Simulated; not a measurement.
# STi, PBE: a self-consistent calculation at fixed positions

Program: an electronic-structure code (development build), plane waves with its own PAW datasets. The system is an isolated atom, molecule or cluster in a periodic box.

## Input

Lengths are in Å, energies in eV and positions fractional. Keys for the starting density, mixing and convergence are left out.

```yaml
crystal:
  lattice:
    - [6.775672, 0.0, 0.0]
    - [0.0, 9.206881, 0.0]
    - [0.0, 0.0, 8.364111]
  atoms:
    - { symbol: S, position: [0.158249, 0.622637, 0.347343] }
    - { symbol: Ti, position: [0.017247, 0.507312, 0.084502] }
kpoints:
  mp_grid: { grid: [1, 1, 1], shift: [0.0, 0.0, 0.0] }
magnetization:
  spin_polarized: false
scf:
  occupations: { method: fermi_dirac }
  lower_state_search: "off"
hamiltonian:
  pseudopotentials: { kind: paw }
  xc: pbe
basis:
  ecutwfc: 420
```

## Result

- Free energy: -3396.7657 eV per cell, -1698.3828 eV per atom (its zero depends on the PAW datasets)
- Energy extrapolated to zero smearing: -3396.5853 eV per cell
- Valence electrons: 18
- k-points at the start of the run: 1
- Spin: not polarised

Electrons near each atom are the smooth valence density's integral over a sphere (radii in Å: S 1.32, Ti 1.40). The spheres may overlap, only waves up to 11 Å⁻¹ are summed, and the values aren't ionic charges.

| Atom | Electrons |
|---|---|
| S 1 | 4.97 |
| Ti 2 | 10.35 |

Long-wave Fourier components of the smooth valence density, as its integral over the cell times exp(-iG·r), in electrons:

| h k l | d, Å | Re | Im |
|---|---|---|---|
| 0 1 0 | 9.207 | -15.0 | 4.58 |
| 0 0 1 | 8.364 | 5.91 | -10.3 |
| 1 0 0 | 6.776 | 13.1 | -5.66 |
| 0 1 1 | 6.191 | -3.28 | 6.72 |
| 0 1 -1 | 6.191 | -9.71 | -9.84 |
| 1 1 0 | 5.457 | -8.69 | 6.38 |
| 1 -1 0 | 5.457 | -14.4 | 1.70 |
| 1 0 1 | 5.265 | 2.83 | -5.83 |
| 1 0 -1 | 5.265 | 10.5 | 8.35 |
| 0 2 0 | 4.603 | 9.32 | -5.21 |
| 1 1 1 | 4.570 | -3.85 | 2.92 |
| 1 1 -1 | 4.570 | -12.4 | -5.09 |
| 1 -1 1 | 4.570 | -4.37 | 8.14 |
| 1 -1 -1 | 4.570 | -6.53 | -8.18 |

This state isn't known to be the ground state.
